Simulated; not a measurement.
# Si2DyIr2, r2SCAN +U: a self-consistent calculation at fixed positions

Program: an electronic-structure code (development build), plane waves with its own PAW datasets. The cell matches entry 1541047 of the Crystallography Open Database, at 0.973 times its volume per atom.

## Input

Lengths are in Å, energies in eV and positions fractional. Keys for the starting density, mixing and convergence are left out.

```yaml
crystal:
  lattice:
    - [-2.00418587, 2.00418587, 4.90864509]
    - [2.00418587, -2.00418587, 4.90864509]
    - [2.00418587, 2.00418587, -4.90864509]
  atoms:
    - { symbol: Si, position: [0.375, 0.375, 0.0] }
    - { symbol: Si, position: [0.625, 0.625, 0.0] }
    - { symbol: Dy, position: [0.0, 0.0, 0.0] }
    - { symbol: Ir, position: [0.75, 0.25, 0.5] }
    - { symbol: Ir, position: [0.25, 0.75, 0.5] }
kpoints:
  mp_grid: { grid: [5, 5, 6], shift: [0.0, 0.0, 0.5] }
magnetization:
  spin_polarized: false
scf:
  occupations: { method: fermi_dirac }
hamiltonian:
  pseudopotentials: { kind: paw }
  xc: r2scan
  hubbard:
    projectors: all-electron-ortho-atomic
    sites: [{ species: Dy, l: f, u_eff: 2.7 }]
basis:
  ecutwfc: 500
```

## Result

- Free energy: -35793.5506 eV per cell, -7158.7101 eV per atom (its zero depends on the PAW datasets)
- Energy extrapolated to zero smearing: -35793.5007 eV per cell
- Valence electrons: 62
- k-points at the start of the run: 45
- Spin: not polarised

Electrons near each atom are the smooth valence density's integral over a sphere (radii in Å: Si 1.40, Dy 1.40, Ir 1.40). The spheres may overlap, only waves up to 11 Å⁻¹ are summed, and the values aren't ionic charges.

| Atom | Electrons |
|---|---|
| Si 1 | 4.28 |
| Si 2 | 4.28 |
| Dy 3 | 17.91 |
| Ir 4 | 16.47 |
| Ir 5 | 16.47 |

Eigenvalues of the Hubbard occupation matrices (for one spin):

- Dy 3 4f: 0.01 0.01 0.75 1.00 1.00 1.00 1.00

Long-wave Fourier components of the smooth valence density, as its integral over the cell times exp(-iG·r), in electrons:

| h k l | d, Å | Re | Im |
|---|---|---|---|
| 1 1 -1 | 4.909 | -11.2 | 0.00 |
| 0 1 0 | 3.711 | 12.0 | 0.00 |
| 0 1 -1 | 3.711 | 12.0 | 0.00 |
| 1 0 0 | 3.711 | 12.0 | 0.00 |
| 1 0 -1 | 3.711 | 12.0 | 0.00 |
| 0 0 1 | 2.834 | -4.97 | 0.00 |
| 1 -1 0 | 2.834 | -4.96 | 0.00 |
| 1 2 -2 | 2.535 | 11.9 | 0.00 |
| 1 2 -1 | 2.535 | 11.9 | 0.00 |
| 2 1 -2 | 2.535 | 11.9 | 0.00 |
| 2 1 -1 | 2.535 | 11.9 | 0.00 |
| 0 2 -1 | 2.454 | 26.5 | 0.00 |
| 1 1 0 | 2.454 | 26.4 | 0.00 |
| 1 1 -2 | 2.454 | 26.5 | 0.00 |

This state isn't known to be the ground state.
